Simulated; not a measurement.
# GdAs, a composed functional: a self-consistent calculation at fixed positions

Program: an electronic-structure code (development build), plane waves with its own PAW datasets. The cell is a known structure type with other elements put in, at an estimated volume. It was generated, and needn't be a real material.

## Input

Lengths are in Å, energies in eV and positions fractional. Keys for the starting density, mixing and convergence are left out.

```yaml
crystal:
  lattice:
    - [0.0, 3.036377, 3.036377]
    - [3.036377, 0.0, 3.036377]
    - [3.036377, 3.036377, 0.0]
  atoms:
    - { symbol: Gd, position: [0.5, 0.5, 0.5], spin: 7.0 }
    - { symbol: As, position: [0.0, 0.0, 0.0] }
kpoints:
  mp_grid: { grid: [5, 5, 5], shift: [0, 0, 0] }
magnetization:
  spin_polarized: true
scf:
  occupations: { method: methfessel_paxton, width: 0.1031 }
hamiltonian:
  pseudopotentials: { kind: paw }
  xc:
    exchange: pbe
    correlation: pbe
    exx: [{ coeff: 0.311, omega: 1.092 }, { coeff: 0.128 }]
basis:
  ecutwfc: 420
```

## Result

- Free energy: -14194.9243 eV per cell, -7097.4621 eV per atom (its zero depends on the PAW datasets)
- Energy extrapolated to zero smearing: -14194.9243 eV per cell
- Valence electrons: 33
- k-points at the start of the run: 10
- Spin: collinear
- Total spin moment of the cell: about 7.0 μB

Electrons near each atom are the smooth valence density's integral over a sphere (radii in Å: Gd 1.40, As 1.40). The spheres may overlap, only waves up to 11 Å⁻¹ are summed, and the values aren't ionic charges. The spin moments are the program's own, from other spheres that don't overlap.

| Atom | Electrons | Spin moment, μB |
|---|---|---|
| Gd 1 | 15.53 | 7.06 |
| As 2 | 14.14 | -0.09 |

Long-wave Fourier components of the smooth valence density, as its integral over the cell times exp(-iG·r), in electrons:

| h k l | d, Å | Re | Im |
|---|---|---|---|
| 0 1 0 | 3.506 | -0.50 | 0.00 |
| 1 0 0 | 3.506 | -0.50 | 0.00 |
| 0 0 1 | 3.506 | -0.50 | 0.00 |
| 1 1 1 | 3.506 | -0.50 | 0.00 |
| 0 1 1 | 3.036 | 20.6 | 0.00 |
| 1 0 1 | 3.036 | 20.6 | 0.00 |
| 1 1 0 | 3.036 | 20.6 | 0.00 |
| 0 1 -1 | 2.147 | 14.8 | 0.00 |
| 1 0 -1 | 2.147 | 14.8 | 0.00 |
| 1 1 2 | 2.147 | 14.8 | 0.00 |
| 1 2 1 | 2.147 | 14.8 | 0.00 |
| 1 -1 0 | 2.147 | 14.8 | 0.00 |
| 2 1 1 | 2.147 | 14.8 | 0.00 |
| 1 1 -1 | 1.831 | 0.78 | 0.00 |

This state isn't known to be the ground state.
